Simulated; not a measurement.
# Bi2O4BrEr, r2SCAN: a self-consistent calculation at fixed positions

Program: an electronic-structure code (development build), plane waves with its own PAW datasets. The cell is disordered. It was generated, and needn't be a real material.

## Input

Lengths are in Å, energies in eV and positions fractional. Keys for the starting density, mixing and convergence are left out.

```yaml
crystal:
  lattice:
    - [5.117995, -0.635165, 1.468628]
    - [-0.830317, 5.547974, -1.340874]
    - [-0.289666, -0.149222, 5.462109]
  atoms:
    - { symbol: Bi, position: [0.931342, 0.313761, 0.973756] }
    - { symbol: Bi, position: [0.116399, 0.907374, 0.106951] }
    - { symbol: O, position: [0.469376, 0.320606, 0.218892] }
    - { symbol: O, position: [0.633014, 0.748251, 0.997023] }
    - { symbol: O, position: [0.433878, 0.397245, 0.90078] }
    - { symbol: O, position: [0.317992, 0.61221, 0.747899] }
    - { symbol: Br, position: [0.836062, 0.597028, 0.490358] }
    - { symbol: Er, position: [0.563515, 0.019251, 0.501214] }
kpoints:
  mp_grid: { grid: [4, 4, 4], shift: [0.0, 0.0, 0.0] }
magnetization:
  spin_polarized: false
scf:
  occupations: { method: cold, width: 0.0431 }
hamiltonian:
  pseudopotentials: { kind: paw }
  xc: r2scan
basis:
  ecutwfc: 500
```

## Result

- Free energy: -41975.2433 eV per cell, -5246.9054 eV per atom (its zero depends on the PAW datasets)
- Energy extrapolated to zero smearing: -41975.2396 eV per cell
- Valence electrons: 83
- k-points at the start of the run: 36
- Spin: not polarised

Electrons near each atom are the smooth valence density's integral over a sphere (radii in Å: Bi 1.40, O 0.95, Br 1.40, Er 1.40). The spheres may overlap, only waves up to 11 Å⁻¹ are summed, and the values aren't ionic charges.

| Atom | Electrons |
|---|---|
| Bi 1 | 12.62 |
| Bi 2 | 12.67 |
| O 3 | 5.42 |
| O 4 | 5.36 |
| O 5 | 5.32 |
| O 6 | 5.40 |
| Br 7 | 6.06 |
| Er 8 | 19.78 |

Long-wave Fourier components of the smooth valence density, as its integral over the cell times exp(-iG·r), in electrons:

| h k l | d, Å | Re | Im |
|---|---|---|---|
| 0 1 0 | 5.370 | 8.36 | -2.72 |
| 0 0 1 | 5.229 | 7.82 | -2.25 |
| 1 0 0 | 5.024 | -11.5 | 4.48 |
| 1 -1 0 | 4.304 | -10.8 | 0.37 |
| 0 1 -1 | 4.173 | -13.2 | 6.20 |
| 1 0 1 | 3.953 | 20.0 | -12.4 |
| 1 -1 1 | 3.936 | 3.29 | -4.25 |
| 0 1 1 | 3.428 | -14.7 | -11.5 |
| 1 0 -1 | 3.364 | 17.7 | -5.15 |
| 1 1 0 | 3.251 | -3.45 | 3.96 |
| 1 -1 -1 | 2.929 | 29.4 | 3.07 |
| 1 1 -1 | 2.778 | 18.2 | -12.6 |
| 1 1 1 | 2.744 | 19.0 | -13.5 |
| 1 -2 1 | 2.727 | 12.9 | -14.3 |

This state isn't known to be the ground state.
